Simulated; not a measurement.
# Sc4Rh4Mg2, PBE: a self-consistent calculation at fixed positions

Program: an electronic-structure code (development build), plane waves with its own PAW datasets. The cell is a known structure type with other elements put in, then strained and with its atoms displaced. It was generated, and needn't be a real material.

## Input

Lengths are in Å, energies in eV and positions fractional. Keys for the starting density, mixing and convergence are left out.

```yaml
crystal:
  lattice:
    - [6.898946, -0.008762, -0.018426]
    - [-0.008762, 6.906545, -0.000124]
    - [-0.010083, -6.8e-05, 3.785394]
  atoms:
    - { symbol: Sc, position: [0.183508, 0.678975, 0.519137] }
    - { symbol: Sc, position: [0.32554, 0.180034, 0.492335] }
    - { symbol: Sc, position: [0.830796, 0.320478, 0.50668] }
    - { symbol: Sc, position: [0.675058, 0.828154, 0.477324] }
    - { symbol: Rh, position: [0.370646, 0.885356, 0.024201] }
    - { symbol: Rh, position: [0.115234, 0.36915, 0.001544] }
    - { symbol: Rh, position: [0.623042, 0.107074, 0.989521] }
    - { symbol: Rh, position: [0.883754, 0.613582, 0.000282] }
    - { symbol: Mg, position: [0.997522, 0.008228, 0.021547] }
    - { symbol: Mg, position: [0.491087, 0.503037, 0.991162] }
kpoints:
  mp_grid: { grid: [3, 3, 5], shift: [0.5, 0.0, 0.5] }
magnetization:
  spin_polarized: false
scf:
  occupations: { method: fermi_dirac }
  lower_state_search: "off"
hamiltonian:
  pseudopotentials: { kind: paw }
  xc: pbe
basis:
  ecutwfc: 420
```

## Result

- Free energy: -38007.9467 eV per cell, -3800.7947 eV per atom (its zero depends on the PAW datasets)
- Energy extrapolated to zero smearing: -38007.8176 eV per cell
- Valence electrons: 132
- k-points at the start of the run: 23
- Spin: not polarised

Electrons near each atom are the smooth valence density's integral over a sphere (radii in Å: Sc 1.40, Rh 1.40, Mg 1.40). The spheres may overlap, only waves up to 11 Å⁻¹ are summed, and the values aren't ionic charges.

| Atom | Electrons |
|---|---|
| Sc 1 | 9.62 |
| Sc 2 | 9.65 |
| Sc 3 | 9.63 |
| Sc 4 | 9.63 |
| Rh 5 | 16.54 |
| Rh 6 | 16.55 |
| Rh 7 | 16.53 |
| Rh 8 | 16.47 |
| Mg 9 | 9.22 |
| Mg 10 | 9.12 |

Long-wave Fourier components of the smooth valence density, as its integral over the cell times exp(-iG·r), in electrons:

| h k l | d, Å | Re | Im |
|---|---|---|---|
| 0 1 0 | 6.907 | 1.85 | -1.18 |
| 1 0 0 | 6.899 | 1.24 | -1.10 |
| 1 -1 0 | 4.887 | -20.4 | 2.49 |
| 1 1 0 | 4.875 | -20.2 | -1.72 |
| 0 0 1 | 3.785 | 36.2 | -2.09 |
| 0 2 0 | 3.453 | 2.72 | -0.40 |
| 2 0 0 | 3.449 | 0.66 | 1.88 |
| 1 0 -1 | 3.326 | 2.04 | -0.43 |
| 0 1 -1 | 3.320 | -0.88 | 2.61 |
| 0 1 1 | 3.319 | 2.33 | -3.67 |
| 1 0 1 | 3.311 | 0.48 | 0.02 |
| 1 -2 0 | 3.091 | -14.1 | 2.59 |
| 2 -1 0 | 3.089 | 8.50 | -0.53 |
| 1 2 0 | 3.085 | 9.41 | 2.64 |

This state isn't known to be the ground state.
